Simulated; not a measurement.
# B2Co2Ho, PBE: a self-consistent calculation at fixed positions

Program: an electronic-structure code (development build), plane waves with its own PAW datasets. The cell is a known structure type with other elements put in, then strained and with its atoms displaced. It was generated, and needn't be a real material.

## Input

Lengths are in Å, energies in eV and positions fractional. Keys for the starting density, mixing and convergence are left out.

```yaml
crystal:
  lattice:
    - [-0.028268, 3.587758, 0.017613]
    - [3.548099, -0.028268, 0.006415]
    - [1.751345, 1.756212, -4.719358]
  atoms:
    - { symbol: B, position: [0.401187, 0.405588, 0.231923] }
    - { symbol: B, position: [0.641019, 0.626733, 0.739695] }
    - { symbol: Co, position: [0.735487, 0.25133, 0.516686] }
    - { symbol: Co, position: [0.272289, 0.773225, 0.470436] }
    - { symbol: Ho, position: [0.024316, 0.958892, 0.000182] }
kpoints:
  mp_grid: { grid: [5, 5, 4], shift: [0.5, 0.0, 0.0] }
magnetization:
  spin_polarized: false
scf:
  occupations: { method: fermi_dirac }
  lower_state_search: "off"
hamiltonian:
  pseudopotentials: { kind: paw }
  xc: pbe
basis:
  ecutwfc: 420
```

## Result

- Free energy: -21882.8156 eV per cell, -4376.5631 eV per atom (its zero depends on the PAW datasets)
- Energy extrapolated to zero smearing: -21882.4554 eV per cell
- Valence electrons: 61
- k-points at the start of the run: 51
- Spin: not polarised

Electrons near each atom are the smooth valence density's integral over a sphere (radii in Å: B 1.15, Co 1.39, Ho 1.40). The spheres may overlap, only waves up to 11 Å⁻¹ are summed, and the values aren't ionic charges.

| Atom | Electrons |
|---|---|
| B 1 | 2.80 |
| B 2 | 2.82 |
| Co 3 | 17.16 |
| Co 4 | 17.15 |
| Ho 5 | 19.06 |

Long-wave Fourier components of the smooth valence density, as its integral over the cell times exp(-iG·r), in electrons:

| h k l | d, Å | Re | Im |
|---|---|---|---|
| 0 0 1 | 4.731 | -12.3 | -1.21 |
| 1 0 0 | 3.365 | 9.00 | -1.84 |
| 1 0 1 | 3.343 | 11.3 | -2.15 |
| 0 1 0 | 3.326 | 13.4 | 3.85 |
| 0 1 1 | 3.318 | 14.0 | 3.67 |
| 1 -1 0 | 2.543 | -9.89 | -6.05 |
| 1 1 1 | 2.503 | -8.98 | 2.32 |
| 1 0 -1 | 2.381 | 17.9 | -2.32 |
| 0 0 2 | 2.366 | 30.2 | 1.34 |
| 0 1 -1 | 2.362 | 7.22 | 3.21 |
| 1 0 2 | 2.357 | 16.0 | -1.45 |
| 0 1 2 | 2.353 | 7.20 | 2.90 |
| 1 -1 -1 | 2.244 | 30.2 | -3.97 |
| 1 -1 1 | 2.236 | 30.5 | -2.28 |

This state isn't known to be the ground state.
